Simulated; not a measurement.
# Ag2Tm2Rb2S6, BLYP: a self-consistent calculation at fixed positions

Program: an electronic-structure code (development build), plane waves with its own PAW datasets. The cell is a known structure type with other elements put in, at an estimated volume. It was generated, and needn't be a real material.

## Input

Lengths are in Å, energies in eV and positions fractional. Keys for the starting density, mixing and convergence are left out.

```yaml
crystal:
  lattice:
    - [4.077368, 0.0, 0.0]
    - [2.038684, -7.228466, 0.0]
    - [0.0, 0.0, -10.452983]
  atoms:
    - { symbol: Ag, position: [0.45505, 0.0899, 0.25] }
    - { symbol: Ag, position: [0.54495, 0.9101, 0.75] }
    - { symbol: Tm, position: [0.0, 0.0, 0.5] }
    - { symbol: Tm, position: [0.0, 0.0, 0.0] }
    - { symbol: Rb, position: [0.74088, 0.51824, 0.25] }
    - { symbol: Rb, position: [0.25912, 0.48176, 0.75] }
    - { symbol: S, position: [0.0605, 0.879, 0.25] }
    - { symbol: S, position: [0.9395, 0.121, 0.75] }
    - { symbol: S, position: [0.3762, 0.2476, 0.4609] }
    - { symbol: S, position: [0.6238, 0.7524, 0.9609] }
    - { symbol: S, position: [0.6238, 0.7524, 0.5391] }
    - { symbol: S, position: [0.3762, 0.2476, 0.0391] }
kpoints:
  mp_grid: { grid: [5, 3, 2], shift: [0.5, 0.5, 0.0] }
magnetization:
  spin_polarized: false
scf:
  occupations: { method: fermi_dirac }
  lower_state_search: "off"
hamiltonian:
  pseudopotentials: { kind: paw }
  xc: blyp
basis:
  ecutwfc: 420
```

## Result

- Free energy: -53092.3529 eV per cell, -4424.3627 eV per atom (its zero depends on the PAW datasets)
- Energy extrapolated to zero smearing: -53091.9136 eV per cell
- Valence electrons: 138
- k-points at the start of the run: 16
- Spin: not polarised

Electrons near each atom are the smooth valence density's integral over a sphere (radii in Å: Ag 1.40, Tm 1.40, Rb 1.40, S 1.32). The spheres may overlap, only waves up to 11 Å⁻¹ are summed, and the values aren't ionic charges.

| Atom | Electrons |
|---|---|
| Ag 1 | 18.14 |
| Ag 2 | 18.14 |
| Tm 3 | 20.85 |
| Tm 4 | 20.85 |
| Rb 5 | 7.46 |
| Rb 6 | 7.46 |
| S 7 | 5.33 |
| S 8 | 5.33 |
| S 9 | 5.29 |
| S 10 | 5.29 |
| S 11 | 5.29 |
| S 12 | 5.29 |

Long-wave Fourier components of the smooth valence density, as its integral over the cell times exp(-iG·r), in electrons:

| h k l | d, Å | Re | Im |
|---|---|---|---|
| 0 1 0 | 7.229 | 64.6 | 0.00 |
| 0 1 1 | 5.945 | -14.5 | 0.00 |
| 0 1 -1 | 5.945 | 14.5 | 0.00 |
| 0 0 2 | 5.226 | 0.69 | 0.00 |
| 0 1 2 | 4.235 | 17.0 | 0.00 |
| 0 1 -2 | 4.235 | 17.0 | 0.00 |
| 1 0 0 | 3.924 | 3.02 | 0.00 |
| 1 1 0 | 3.924 | 3.02 | 0.00 |
| 1 0 1 | 3.674 | -2.63 | 0.00 |
| 1 0 -1 | 3.674 | 2.63 | 0.00 |
| 1 1 1 | 3.674 | 2.63 | 0.00 |
| 1 1 -1 | 3.674 | -2.63 | 0.00 |
| 0 2 0 | 3.614 | 43.0 | 0.00 |
| 0 2 1 | 3.416 | -20.6 | 0.00 |

This state isn't known to be the ground state.
